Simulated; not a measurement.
# La2Co4, PBE: a self-consistent calculation at fixed positions

Program: an electronic-structure code (development build), plane waves with its own PAW datasets. The cell is a slab in vacuum. It was generated, and needn't be a real material.

## Input

Lengths are in Å, energies in eV and positions fractional. Keys for the starting density, mixing and convergence are left out.

```yaml
crystal:
  lattice:
    - [5.405276, 0.0, 0.0]
    - [-2.751396, -9.149732, 0.0]
    - [0.0, 0.0, 11.284426]
  atoms:
    - { symbol: La, position: [0.855908, 0.260014, 0.108244] }
    - { symbol: La, position: [0.035991, 0.613662, 0.161261] }
    - { symbol: Co, position: [0.577612, 0.708706, 0.038174] }
    - { symbol: Co, position: [0.938556, 0.943175, 0.144961] }
    - { symbol: Co, position: [0.442172, 0.442203, 0.135093] }
    - { symbol: Co, position: [0.436452, 0.949697, 0.144619] }
kpoints:
  mp_grid: { grid: [4, 2, 1], shift: [0.0, 0.0, 0.0] }
magnetization:
  spin_polarized: false
scf:
  occupations: { method: fermi_dirac }
  lower_state_search: "off"
hamiltonian:
  pseudopotentials: { kind: paw }
  xc: pbe
basis:
  ecutwfc: 420
```

## Result

- Free energy: -32992.8598 eV per cell, -5498.8100 eV per atom (its zero depends on the PAW datasets)
- Energy extrapolated to zero smearing: -32992.4606 eV per cell
- Valence electrons: 90
- k-points at the start of the run: 6
- Spin: not polarised

Electrons near each atom are the smooth valence density's integral over a sphere (radii in Å: La 1.40, Co 1.39). The spheres may overlap, only waves up to 11 Å⁻¹ are summed, and the values aren't ionic charges.

| Atom | Electrons |
|---|---|
| La 1 | 8.18 |
| La 2 | 8.20 |
| Co 3 | 16.06 |
| Co 4 | 16.05 |
| Co 5 | 16.18 |
| Co 6 | 16.04 |

Long-wave Fourier components of the smooth valence density, as its integral over the cell times exp(-iG·r), in electrons:

| h k l | d, Å | Re | Im |
|---|---|---|---|
| 0 0 1 | 11.284 | 60.7 | -57.5 |
| 0 1 0 | 9.150 | 3.65 | 17.6 |
| 0 1 1 | 7.107 | 7.68 | 8.45 |
| 0 1 -1 | 7.107 | -6.43 | 19.8 |
| 0 0 2 | 5.642 | 2.34 | -67.6 |
| 1 -1 0 | 5.191 | 13.3 | 11.0 |
| 1 0 0 | 5.176 | -16.1 | 5.48 |
| 0 1 2 | 4.803 | 1.96 | 1.30 |
| 0 1 -2 | 4.803 | -14.6 | 13.9 |
| 1 -1 1 | 4.716 | 13.9 | 6.26 |
| 1 -1 -1 | 4.716 | 10.3 | 16.4 |
| 1 0 1 | 4.705 | -15.5 | 11.7 |
| 1 0 -1 | 4.705 | -14.8 | 1.08 |
| 0 2 0 | 4.575 | 16.0 | 15.3 |

This state isn't known to be the ground state.
